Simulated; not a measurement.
# Fe2C2O6, r2SCAN +U: a self-consistent calculation at fixed positions

Program: an electronic-structure code (development build), plane waves with its own PAW datasets. The cell matches entry 9015056 of the Crystallography Open Database, at 0.976 times its volume per atom.

## Input

Lengths are in Å, energies in eV and positions fractional. Keys for the starting density, mixing and convergence are left out.

```yaml
crystal:
  lattice:
    - [2.16015586, 1.24716636, 4.14670562]
    - [-2.16015586, 1.24716636, 4.14670562]
    - [0.0, -2.49433271, 4.14670562]
  atoms:
    - { symbol: Fe, position: [0.0, 0.0, 0.0] }
    - { symbol: Fe, position: [0.5, 0.5, 0.5] }
    - { symbol: C, position: [0.25, 0.25, 0.25] }
    - { symbol: C, position: [0.75, 0.75, 0.75] }
    - { symbol: O, position: [0.5398, 0.9602, 0.25] }
    - { symbol: O, position: [0.25, 0.5398, 0.9602] }
    - { symbol: O, position: [0.9602, 0.25, 0.5398] }
    - { symbol: O, position: [0.4602, 0.0398, 0.75] }
    - { symbol: O, position: [0.75, 0.4602, 0.0398] }
    - { symbol: O, position: [0.0398, 0.75, 0.4602] }
  symmetry: { detect: false, time_reversal: true }
kpoints:
  mp_grid: { grid: [5, 5, 5], shift: [0.5, 0.5, 0.5] }
magnetization:
  spin_polarized: true
scf:
  occupations: { method: fermi_dirac, width: 0.0445 }
  lower_state_search: "off"
hamiltonian:
  pseudopotentials: { kind: paw }
  xc: r2scan
  hubbard:
    projectors: all-electron-ortho-atomic
    sites: [{ species: Fe, l: d, u_eff: 1.61 }]
basis:
  ecutwfc: 500
```

## Result

- Free energy: -12879.5829 eV per cell, -1287.9583 eV per atom (its zero depends on the PAW datasets)
- Energy extrapolated to zero smearing: -12879.5829 eV per cell
- Valence electrons: 76
- k-points at the start of the run: 63
- Spin: collinear, with every site's spin moment under 0.01 μB

Electrons near each atom are the smooth valence density's integral over a sphere (radii in Å: Fe 1.40, C 1.06, O 0.95). The spheres may overlap, only waves up to 11 Å⁻¹ are summed, and the values aren't ionic charges.

| Atom | Electrons |
|---|---|
| Fe 1 | 17.72 |
| Fe 2 | 17.72 |
| C 3 | 6.43 |
| C 4 | 6.43 |
| O 5 | 6.21 |
| O 6 | 6.21 |
| O 7 | 6.21 |
| O 8 | 6.21 |
| O 9 | 6.21 |
| O 10 | 6.21 |

Long-wave Fourier components of the smooth valence density, as its integral over the cell times exp(-iG·r), in electrons:

| h k l | d, Å | Re | Im |
|---|---|---|---|
| 0 1 1 | 3.206 | 14.7 | 0.00 |
| 1 0 1 | 3.206 | 14.7 | 0.00 |
| 1 1 0 | 3.206 | 14.7 | 0.00 |
| 1 2 1 | 2.392 | 26.6 | 0.00 |
| 2 1 1 | 2.392 | 26.6 | 0.00 |
| 1 1 2 | 2.392 | 26.6 | 0.00 |
| 1 -1 0 | 2.160 | 11.5 | 0.00 |
| 0 1 -1 | 2.160 | 11.5 | 0.00 |
| 1 0 -1 | 2.160 | 11.5 | 0.00 |
| 2 2 2 | 2.073 | -4.14 | 0.00 |
| 0 2 1 | 1.916 | 14.0 | 0.00 |
| 2 0 1 | 1.916 | -14.0 | 0.00 |
| 1 2 0 | 1.916 | -14.0 | 0.00 |
| 2 1 0 | 1.916 | 14.0 | 0.00 |

This state isn't known to be the ground state.
